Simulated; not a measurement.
# SbBa2O6La, r2SCAN: a self-consistent calculation at fixed positions

Program: an electronic-structure code (development build), plane waves with its own PAW datasets. The cell is a known structure type with other elements put in, at an estimated volume. It was generated, and needn't be a real material.

## Input

Lengths are in Å, energies in eV and positions fractional. Keys for the starting density, mixing and convergence are left out.

```yaml
crystal:
  lattice:
    - [0.0, 4.263853, 4.263853]
    - [4.263853, 0.0, 4.263853]
    - [4.263853, 4.263853, 0.0]
  atoms:
    - { symbol: Sb, position: [0.0, 0.0, 0.0] }
    - { symbol: Ba, position: [0.25, 0.25, 0.25] }
    - { symbol: Ba, position: [0.75, 0.75, 0.75] }
    - { symbol: O, position: [0.765, 0.235, 0.235] }
    - { symbol: O, position: [0.235, 0.765, 0.235] }
    - { symbol: O, position: [0.235, 0.765, 0.765] }
    - { symbol: O, position: [0.765, 0.235, 0.765] }
    - { symbol: O, position: [0.235, 0.235, 0.765] }
    - { symbol: O, position: [0.765, 0.765, 0.235] }
    - { symbol: La, position: [0.5, 0.5, 0.5] }
kpoints:
  mp_grid: { grid: [4, 4, 4], shift: [0.0, 0.0, 0.0] }
magnetization:
  spin_polarized: false
scf:
  occupations: { method: fermi_dirac }
  lower_state_search: "off"
hamiltonian:
  pseudopotentials: { kind: paw }
  xc: r2scan
basis:
  ecutwfc: 500
```

## Result

- Free energy: -28116.8086 eV per cell, -2811.6809 eV per atom (its zero depends on the PAW datasets)
- Energy extrapolated to zero smearing: -28116.8086 eV per cell
- Valence electrons: 82
- k-points at the start of the run: 8
- Spin: not polarised

Electrons near each atom are the smooth valence density's integral over a sphere (radii in Å: Sb 1.40, Ba 1.40, O 0.95, La 1.40). The spheres may overlap, only waves up to 11 Å⁻¹ are summed, and the values aren't ionic charges.

| Atom | Electrons |
|---|---|
| Sb 1 | 13.86 |
| Ba 2 | 7.33 |
| Ba 3 | 7.33 |
| O 4 | 5.76 |
| O 5 | 5.76 |
| O 6 | 5.76 |
| O 7 | 5.76 |
| O 8 | 5.76 |
| O 9 | 5.76 |
| La 10 | 8.60 |

Long-wave Fourier components of the smooth valence density, as the integral over the cell of the density times exp(-iG·r), in electrons:

| h k l | d, Å | Re | Im |
|---|---|---|---|
| 0 0 1 | 4.923 | 7.53 | 0.00 |
| 0 1 0 | 4.923 | 7.53 | 0.00 |
| 1 0 0 | 4.923 | 7.53 | 0.00 |
| 1 1 1 | 4.923 | 7.53 | 0.00 |
| 0 1 1 | 4.264 | 17.1 | 0.00 |
| 1 0 1 | 4.264 | 17.1 | 0.00 |
| 1 1 0 | 4.264 | 17.1 | 0.00 |
| 0 1 -1 | 3.015 | 10.9 | 0.00 |
| 1 0 -1 | 3.015 | 10.9 | 0.00 |
| 1 1 2 | 3.015 | 10.9 | 0.00 |
| 1 2 1 | 3.015 | 10.9 | 0.00 |
| 1 -1 0 | 3.015 | 10.9 | 0.00 |
| 2 1 1 | 3.015 | 10.9 | 0.00 |
| 0 1 2 | 2.571 | 3.88 | 0.00 |

This state isn't known to be the ground state.
